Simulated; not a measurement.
# H8Os8Sr4, a composed functional: a self-consistent calculation at fixed positions

Program: an electronic-structure code (development build), plane waves with its own PAW datasets. The cell is a crystal's, with a point defect. It was generated, and needn't be a real material.

## Input

Lengths are in Å, energies in eV and positions fractional. Keys for the starting density, mixing and convergence are left out.

```yaml
crystal:
  lattice:
    - [4.451993, -0.024461, -4.636663]
    - [-4.480025, 7.840354, 0.013741]
    - [2.285228, 3.95456, 4.713739]
  atoms:
    - { symbol: H, position: [0.115673, 0.221037, 0.213339] }
    - { symbol: H, position: [0.095082, 0.723676, 0.201876] }
    - { symbol: H, position: [0.616594, 0.972487, 0.70633] }
    - { symbol: H, position: [0.601864, 0.467417, 0.710542] }
    - { symbol: H, position: [0.399929, 0.52393, 0.303973] }
    - { symbol: H, position: [0.387952, 0.027571, 0.285435] }
    - { symbol: Os, position: [0.8771, 0.270234, 0.784557] }
    - { symbol: H, position: [0.895798, 0.751025, 0.814614] }
    - { symbol: Os, position: [0.441626, 0.876289, 0.904166] }
    - { symbol: Os, position: [0.442, 0.382493, 0.895989] }
    - { symbol: Os, position: [0.953535, 0.136138, 0.409304] }
    - { symbol: Os, position: [0.932332, 0.631454, 0.389821] }
    - { symbol: H, position: [0.059738, 0.359121, 0.607107] }
    - { symbol: Os, position: [0.068235, 0.870445, 0.605936] }
    - { symbol: Os, position: [0.5649, 0.608526, 0.105063] }
    - { symbol: Os, position: [0.54487, 0.105319, 0.105149] }
    - { symbol: Sr, position: [0.982731, 0.990381, 0.999387] }
    - { symbol: Sr, position: [0.001809, 0.501037, 0.009831] }
    - { symbol: Sr, position: [0.499149, 0.742809, 0.506671] }
    - { symbol: Sr, position: [0.506393, 0.243032, 0.503638] }
kpoints:
  mp_grid: { grid: [3, 3, 3], shift: [0.0, 0.0, 0.5] }
magnetization:
  spin_polarized: false
scf:
  occupations: { method: fermi_dirac }
  lower_state_search: "off"
hamiltonian:
  pseudopotentials: { kind: paw }
  xc:
    exchange: { pbe: { weight: 1.0, kappa: 0.828, mu: 0.2166 } }
    correlation: pbe
basis:
  ecutwfc: 420
```

## Result

- Free energy: -105334.5465 eV per cell, -5266.7273 eV per atom (its zero depends on the PAW datasets)
- Energy extrapolated to zero smearing: -105334.2723 eV per cell
- Valence electrons: 176
- k-points at the start of the run: 14
- Spin: not polarised

Electrons near each atom are the smooth valence density's integral over a sphere (radii in Å: H 0.66, Os 1.40, Sr 1.40). The spheres may overlap, only waves up to 11 Å⁻¹ are summed, and the values aren't ionic charges.

| Atom | Electrons |
|---|---|
| H 1 | 0.68 |
| H 2 | 0.72 |
| H 3 | 0.66 |
| H 4 | 0.73 |
| H 5 | 0.68 |
| H 6 | 0.76 |
| Os 7 | 14.86 |
| H 8 | 0.64 |
| Os 9 | 14.73 |
| Os 10 | 14.69 |
| Os 11 | 14.63 |
| Os 12 | 14.68 |
| H 13 | 0.64 |
| Os 14 | 14.67 |
| Os 15 | 14.77 |
| Os 16 | 14.79 |
| Sr 17 | 8.18 |
| Sr 18 | 8.15 |
| Sr 19 | 8.03 |
| Sr 20 | 8.22 |

Long-wave Fourier components of the smooth valence density, as its integral over the cell times exp(-iG·r), in electrons:

| h k l | d, Å | Re | Im |
|---|---|---|---|
| 0 1 0 | 8.121 | 7.13 | -2.88 |
| 0 0 1 | 6.046 | 13.2 | 4.76 |
| 1 0 0 | 5.929 | -3.21 | 13.1 |
| 0 1 1 | 5.678 | 0.29 | -3.00 |
| 1 -1 0 | 5.585 | -4.16 | -5.33 |
| 1 -1 -1 | 5.134 | -3.14 | 16.5 |
| 1 0 -1 | 4.671 | -42.0 | -2.77 |
| 0 1 -1 | 4.302 | -13.5 | -10.4 |
| 1 1 0 | 4.258 | 15.3 | -6.33 |
| 1 -2 -1 | 4.070 | -9.25 | -6.25 |
| 0 2 0 | 4.060 | -7.43 | -8.05 |
| 0 2 1 | 3.922 | -23.6 | -0.59 |
| 1 0 1 | 3.899 | -25.9 | 0.73 |
| 1 -2 0 | 3.892 | -21.9 | 0.93 |

This state isn't known to be the ground state.
